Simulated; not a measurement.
# Y2Cs2Cd2Se6, RPBE: a self-consistent calculation at fixed positions

Program: an electronic-structure code (development build), plane waves with its own PAW datasets. The cell is a known structure type with other elements put in, at an estimated volume, with no exact symmetry. It was generated, and needn't be a real material.

## Input

Lengths are in Å, energies in eV and positions fractional. Keys for the starting density, mixing and convergence are left out.

```yaml
crystal:
  lattice:
    - [4.38702144, -0.03970762, 0.04584849]
    - [2.26698047, -8.16639619, 0.06249304]
    - [-0.11953886, 0.05575747, -11.25170285]
  atoms:
    - { symbol: "Y", position: [0.019745, 0.95379, 0.014982] }
    - { symbol: "Y", position: [0.989302, 0.017127, 0.473898] }
    - { symbol: Cs, position: [0.760633, 0.515539, 0.718011] }
    - { symbol: Cs, position: [0.292394, 0.456204, 0.250453] }
    - { symbol: Cd, position: [0.450425, 0.117816, 0.722874] }
    - { symbol: Cd, position: [0.56116, 0.889771, 0.270654] }
    - { symbol: Se, position: [0.476305, 0.244866, 0.948786] }
    - { symbol: Se, position: [0.613494, 0.734639, 0.454328] }
    - { symbol: Se, position: [0.608728, 0.759537, 0.054576] }
    - { symbol: Se, position: [0.429631, 0.217572, 0.548599] }
    - { symbol: Se, position: [0.117255, 0.875726, 0.727683] }
    - { symbol: Se, position: [0.860438, 0.106809, 0.23588] }
kpoints:
  mp_grid: { grid: [4, 3, 2], shift: [0.0, 0.0, 0.0] }
magnetization:
  spin_polarized: false
scf:
  occupations: { method: fermi_dirac, width: 0.1375 }
  lower_state_search: "off"
hamiltonian:
  pseudopotentials: { kind: paw }
  xc: rpbe
basis:
  ecutwfc: 420
```

## Result

- Free energy: -68461.0907 eV per cell, -5705.0909 eV per atom (its zero depends on the PAW datasets)
- Energy extrapolated to zero smearing: -68461.0871 eV per cell
- Valence electrons: 176
- k-points at the start of the run: 14
- Spin: not polarised

Electrons near each atom are the smooth valence density's integral over a sphere (radii in Å: Y 1.40, Cs 1.40, Cd 1.40, Se 1.40). The spheres may overlap, only waves up to 11 Å⁻¹ are summed, and the values aren't ionic charges.

| Atom | Electrons |
|---|---|
| Y 1 | 8.75 |
| Y 2 | 8.77 |
| Cs 3 | 6.71 |
| Cs 4 | 6.70 |
| Cd 5 | 18.99 |
| Cd 6 | 18.87 |
| Se 7 | 14.93 |
| Se 8 | 15.04 |
| Se 9 | 15.13 |
| Se 10 | 15.48 |
| Se 11 | 14.97 |
| Se 12 | 15.15 |

Long-wave Fourier components of the smooth valence density, as its integral over the cell times exp(-iG·r), in electrons:

| h k l | d, Å | Re | Im |
|---|---|---|---|
| 0 0 1 | 11.249 | -8.40 | -2.92 |
| 0 1 0 | 8.145 | 57.9 | 1.21 |
| 0 1 -1 | 6.628 | -23.4 | 3.97 |
| 0 1 1 | 6.568 | 16.2 | -1.83 |
| 0 0 2 | 5.625 | -10.8 | -9.93 |
| 0 1 -2 | 4.649 | -14.5 | 6.49 |
| 0 1 2 | 4.608 | -19.6 | -3.05 |
| 1 1 0 | 4.254 | -17.5 | 9.09 |
| 1 0 0 | 4.216 | -43.8 | 11.4 |
| 0 2 0 | 4.073 | -21.5 | -2.79 |
| 1 1 -1 | 4.010 | 20.9 | 4.73 |
| 1 0 -1 | 3.971 | -24.3 | 3.59 |
| 1 1 1 | 3.949 | -5.20 | 5.70 |
| 1 0 1 | 3.925 | 29.7 | 2.32 |

This state isn't known to be the ground state.
